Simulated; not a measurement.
# TeTi, HSE06: a self-consistent calculation at fixed positions

Program: an electronic-structure code (development build), plane waves with its own PAW datasets. The cell is a known structure type with other elements put in, at an estimated volume. It was generated, and needn't be a real material.

## Input

Lengths are in Å, energies in eV and positions fractional. Keys for the starting density, mixing and convergence are left out.

```yaml
crystal:
  lattice:
    - [0.0, 2.892004, 2.892004]
    - [2.892004, 0.0, 2.892004]
    - [2.892004, 2.892004, 0.0]
  atoms:
    - { symbol: Te, position: [0.0, 0.0, 0.0] }
    - { symbol: Ti, position: [0.5, 0.5, 0.5] }
kpoints:
  mp_grid: { grid: [3, 3, 3], shift: [0, 0, 0] }
magnetization:
  spin_polarized: false
scf:
  occupations: { method: methfessel_paxton, width: 0.04 }
hamiltonian:
  pseudopotentials: { kind: paw }
  xc: hse06
basis:
  ecutwfc: 420
```

## Result

The hybrid ran on the mesh above. Its free energy and density were then corrected to a 5×5×5 mesh, by adding the change that a PBE run showed between the two meshes.

- Free energy: -9483.8331 eV per cell, -4741.9165 eV per atom (its zero depends on the PAW datasets)
- Valence electrons: 28
- k-points at the start of the run: 4
- Spin: not polarised

Electrons near each atom are the smooth valence density's integral over a sphere (radii in Å: Te 1.40, Ti 1.40). The spheres may overlap, only waves up to 11 Å⁻¹ are summed, and the values aren't ionic charges.

| Atom | Electrons |
|---|---|
| Te 1 | 14.26 |
| Ti 2 | 10.61 |

Long-wave Fourier components of the smooth valence density, as its integral over the cell times exp(-iG·r), in electrons:

| h k l | d, Å | Re | Im |
|---|---|---|---|
| 1 1 1 | 3.339 | 2.46 | 0.00 |
| 0 0 1 | 3.339 | 2.46 | 0.00 |
| 0 1 0 | 3.339 | 2.46 | 0.00 |
| 1 0 0 | 3.339 | 2.46 | 0.00 |
| 0 1 1 | 2.892 | 16.0 | 0.00 |
| 1 0 1 | 2.892 | 16.0 | 0.00 |
| 1 1 0 | 2.892 | 16.0 | 0.00 |
| 1 1 2 | 2.045 | 11.1 | 0.00 |
| 1 2 1 | 2.045 | 11.1 | 0.00 |
| 1 -1 0 | 2.045 | 11.1 | 0.00 |
| 2 1 1 | 2.045 | 11.1 | 0.00 |
| 0 1 -1 | 2.045 | 11.1 | 0.00 |
| 1 0 -1 | 2.045 | 11.1 | 0.00 |
| 2 2 1 | 1.744 | 0.88 | 0.00 |

A later search on this cell and these settings reached a state 139 meV per atom lower, so the state above isn't the ground state.
